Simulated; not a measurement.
# Eu2Au2Na2O6, r2SCAN: a self-consistent calculation at fixed positions

Program: an electronic-structure code (development build), plane waves with its own PAW datasets. The cell is a known structure type with other elements put in, at an estimated volume. It was generated, and needn't be a real material.

## Input

Lengths are in Å, energies in eV and positions fractional. Keys for the starting density, mixing and convergence are left out.

```yaml
crystal:
  lattice:
    - [0.0, 3.834397, 0.0]
    - [6.386847, -1.917199, 0.0]
    - [1.802757, 0.0, -6.939772]
  atoms:
    - { symbol: Eu, position: [0.65042, 0.30084, 0.92262] }
    - { symbol: Eu, position: [0.34958, 0.69916, 0.07738] }
    - { symbol: Au, position: [0.007, 0.014, 0.22078] }
    - { symbol: Au, position: [0.993, 0.986, 0.77922] }
    - { symbol: Na, position: [0.35653, 0.71306, 0.56387] }
    - { symbol: Na, position: [0.64347, 0.28694, 0.43613] }
    - { symbol: O, position: [0.8305, 0.661, 0.869] }
    - { symbol: O, position: [0.1695, 0.339, 0.131] }
    - { symbol: O, position: [0.4938, 0.9876, 0.8054] }
    - { symbol: O, position: [0.5062, 0.0124, 0.1946] }
    - { symbol: O, position: [0.1523, 0.3046, 0.726] }
    - { symbol: O, position: [0.8477, 0.6954, 0.274] }
kpoints:
  mp_grid: { grid: [5, 3, 3], shift: [0.5, 0.5, 0.0] }
magnetization:
  spin_polarized: false
scf:
  occupations: { method: fermi_dirac }
hamiltonian:
  pseudopotentials: { kind: paw }
  xc: r2scan
basis:
  ecutwfc: 500
```

## Result

- Free energy: -50266.0260 eV per cell, -4188.8355 eV per atom (its zero depends on the PAW datasets)
- Energy extrapolated to zero smearing: -50265.9582 eV per cell
- Valence electrons: 126
- k-points at the start of the run: 23 (the crystal's symmetry wasn't imposed)
- Spin: not polarised

Electrons near each atom are the smooth valence density's integral over a sphere (radii in Å: Eu 1.40, Au 1.40, Na 1.40, O 0.95). The spheres may overlap, only waves up to 11 Å⁻¹ are summed, and the values aren't ionic charges.

| Atom | Electrons |
|---|---|
| Eu 1 | 14.90 |
| Eu 2 | 14.90 |
| Au 3 | 18.63 |
| Au 4 | 18.63 |
| Na 5 | 8.18 |
| Na 6 | 8.18 |
| O 7 | 5.74 |
| O 8 | 5.74 |
| O 9 | 5.89 |
| O 10 | 5.89 |
| O 11 | 5.71 |
| O 12 | 5.71 |

Long-wave Fourier components of the smooth valence density, as its integral over the cell times exp(-iG·r), in electrons:

| h k l | d, Å | Re | Im |
|---|---|---|---|
| 0 0 1 | 6.940 | 27.4 | 0.00 |
| 0 1 0 | 6.182 | 21.9 | 0.00 |
| 0 1 1 | 5.329 | 7.91 | 0.00 |
| 0 1 -1 | 4.129 | -3.23 | 0.00 |
| 1 -1 0 | 3.662 | 5.63 | 0.01 |
| 1 0 0 | 3.662 | 5.63 | 0.01 |
| 0 0 2 | 3.470 | -19.9 | 0.00 |
| 0 1 2 | 3.414 | -19.5 | 0.00 |
| 1 -1 -1 | 3.343 | -2.21 | 0.01 |
| 1 0 1 | 3.343 | -2.21 | 0.01 |
| 1 -1 1 | 3.144 | 3.33 | 0.00 |
| 1 0 -1 | 3.144 | 3.34 | 0.00 |
| 0 2 1 | 3.131 | -5.73 | 0.00 |
| 0 2 0 | 3.091 | -6.39 | 0.00 |

This state isn't known to be the ground state.
